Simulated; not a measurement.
# Ge8Co4, r2SCAN: a self-consistent calculation at fixed positions

Program: an electronic-structure code (development build), plane waves with its own PAW datasets. The cell is a known structure type with other elements put in, at an estimated volume. It was generated, and needn't be a real material.

## Input

Lengths are in Å, energies in eV and positions fractional. Keys for the starting density, mixing and convergence are left out.

```yaml
crystal:
  lattice:
    - [-4.291908, 0.0, 2.411174]
    - [0.0, 0.0, 4.822348]
    - [0.0, 8.146499, 2.411174]
  atoms:
    - { symbol: Ge, position: [0.75, 0.5369, 0.4262] }
    - { symbol: Ge, position: [0.75, 0.7131, 0.0738] }
    - { symbol: Ge, position: [0.25, 0.4631, 0.5738] }
    - { symbol: Ge, position: [0.25, 0.2869, 0.9262] }
    - { symbol: Ge, position: [0.0702, 0.9649, 0.25] }
    - { symbol: Ge, position: [0.4298, 0.2851, 0.25] }
    - { symbol: Ge, position: [0.9298, 0.0351, 0.75] }
    - { symbol: Ge, position: [0.5702, 0.7149, 0.75] }
    - { symbol: Co, position: [0.75, 0.2529, 0.9942] }
    - { symbol: Co, position: [0.75, 0.9971, 0.5058] }
    - { symbol: Co, position: [0.25, 0.7471, 0.0058] }
    - { symbol: Co, position: [0.25, 0.0029, 0.4942] }
kpoints:
  mp_grid: { grid: [4, 5, 3], shift: [0.5, 0.5, 0.0] }
magnetization:
  spin_polarized: false
scf:
  occupations: { method: fermi_dirac }
  lower_state_search: "off"
hamiltonian:
  pseudopotentials: { kind: paw }
  xc: r2scan
basis:
  ecutwfc: 500
```

## Result

- Free energy: -54947.7865 eV per cell, -4578.9822 eV per atom (its zero depends on the PAW datasets)
- Energy extrapolated to zero smearing: -54947.6894 eV per cell
- Valence electrons: 180
- k-points at the start of the run: 30
- Spin: not polarised

Electrons near each atom are the smooth valence density's integral over a sphere (radii in Å: Ge 1.40, Co 1.39). The spheres may overlap, only waves up to 11 Å⁻¹ are summed, and the values aren't ionic charges.

| Atom | Electrons |
|---|---|
| Ge 1 | 13.10 |
| Ge 2 | 13.10 |
| Ge 3 | 13.10 |
| Ge 4 | 13.10 |
| Ge 5 | 13.14 |
| Ge 6 | 13.14 |
| Ge 7 | 13.14 |
| Ge 8 | 13.14 |
| Co 9 | 17.32 |
| Co 10 | 17.32 |
| Co 11 | 17.32 |
| Co 12 | 17.32 |

Long-wave Fourier components of the smooth valence density, as its integral over the cell times exp(-iG·r), in electrons:

| h k l | d, Å | Re | Im |
|---|---|---|---|
| 0 0 2 | 4.073 | 39.3 | 0.00 |
| 0 1 0 | 4.071 | 18.2 | 0.00 |
| 0 1 1 | 4.071 | -18.2 | 0.00 |
| 1 1 0 | 4.071 | 18.2 | 0.00 |
| 1 1 1 | 4.071 | 18.2 | 0.00 |
| 1 0 1 | 3.797 | -1.09 | 0.00 |
| 1 0 -1 | 3.797 | 1.09 | 0.00 |
| 0 1 -1 | 3.325 | -10.1 | 0.00 |
| 0 1 2 | 3.325 | 10.1 | 0.00 |
| 1 1 -1 | 3.325 | 10.1 | 0.00 |
| 1 1 2 | 3.325 | 10.1 | 0.00 |
| 0 1 -2 | 2.576 | -15.4 | 0.00 |
| 1 1 -2 | 2.576 | -15.4 | 0.00 |
| 0 1 3 | 2.576 | 15.4 | 0.00 |

This state isn't known to be the ground state.
